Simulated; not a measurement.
# Bi2S2Te, r2SCAN: a self-consistent calculation at fixed positions

Program: an electronic-structure code (development build), plane waves with its own PAW datasets. The cell is a known structure type with other elements put in, at an estimated volume, with no exact symmetry. It was generated, and needn't be a real material.

## Input

Lengths are in Å, energies in eV and positions fractional. Keys for the starting density, mixing and convergence are left out.

```yaml
crystal:
  lattice:
    - [4.30389696, 0.05414359, -0.09795985]
    - [-2.10505884, 3.58572313, 0.10898932]
    - [-2.36376775, 1.33808213, 9.4812288]
  atoms:
    - { symbol: Bi, position: [0.431062, 0.618582, 0.188006] }
    - { symbol: Bi, position: [0.62044, 0.382792, 0.824486] }
    - { symbol: S, position: [0.191193, 0.777662, 0.633384] }
    - { symbol: S, position: [0.768855, 0.221971, 0.364644] }
    - { symbol: Te, position: [0.974697, 0.017435, 0.0131] }
kpoints:
  mp_grid: { grid: [5, 5, 2], shift: [0.0, 0.5, 0.5] }
magnetization:
  spin_polarized: false
scf:
  occupations: { method: gaussian, width: 0.0243 }
  lower_state_search: "off"
hamiltonian:
  pseudopotentials: { kind: paw }
  xc: r2scan
basis:
  ecutwfc: 500
```

## Result

- Free energy: -33627.8231 eV per cell, -6725.5646 eV per atom (its zero depends on the PAW datasets)
- Energy extrapolated to zero smearing: -33627.8231 eV per cell
- Valence electrons: 58
- k-points at the start of the run: 25
- Spin: not polarised

Electrons near each atom are the smooth valence density's integral over a sphere (radii in Å: Bi 1.40, S 1.32, Te 1.40). The spheres may overlap, only waves up to 11 Å⁻¹ are summed, and the values aren't ionic charges.

| Atom | Electrons |
|---|---|
| Bi 1 | 12.73 |
| Bi 2 | 12.68 |
| S 3 | 4.98 |
| S 4 | 5.06 |
| Te 5 | 14.34 |

Long-wave Fourier components of the smooth valence density, as its integral over the cell times exp(-iG·r), in electrons:

| h k l | d, Å | Re | Im |
|---|---|---|---|
| 0 0 1 | 9.400 | 18.9 | -1.71 |
| 0 0 2 | 4.700 | -3.12 | -0.95 |
| 1 0 0 | 3.695 | -2.94 | 4.45 |
| 1 -1 -1 | 3.648 | -2.34 | 5.66 |
| 1 0 -1 | 3.635 | 7.61 | 1.52 |
| 0 1 0 | 3.566 | -1.75 | -1.14 |
| 0 1 1 | 3.527 | 10.4 | -2.30 |
| 1 -1 0 | 3.486 | 8.41 | 1.45 |
| 1 -1 -2 | 3.322 | -2.91 | 5.88 |
| 1 0 1 | 3.271 | -0.85 | 4.14 |
| 0 1 -1 | 3.169 | -1.87 | -0.79 |
| 1 0 -2 | 3.150 | 30.3 | 2.44 |
| 0 0 3 | 3.134 | -1.55 | -0.45 |
| 0 1 2 | 3.090 | 30.5 | -3.88 |

This state isn't known to be the ground state.
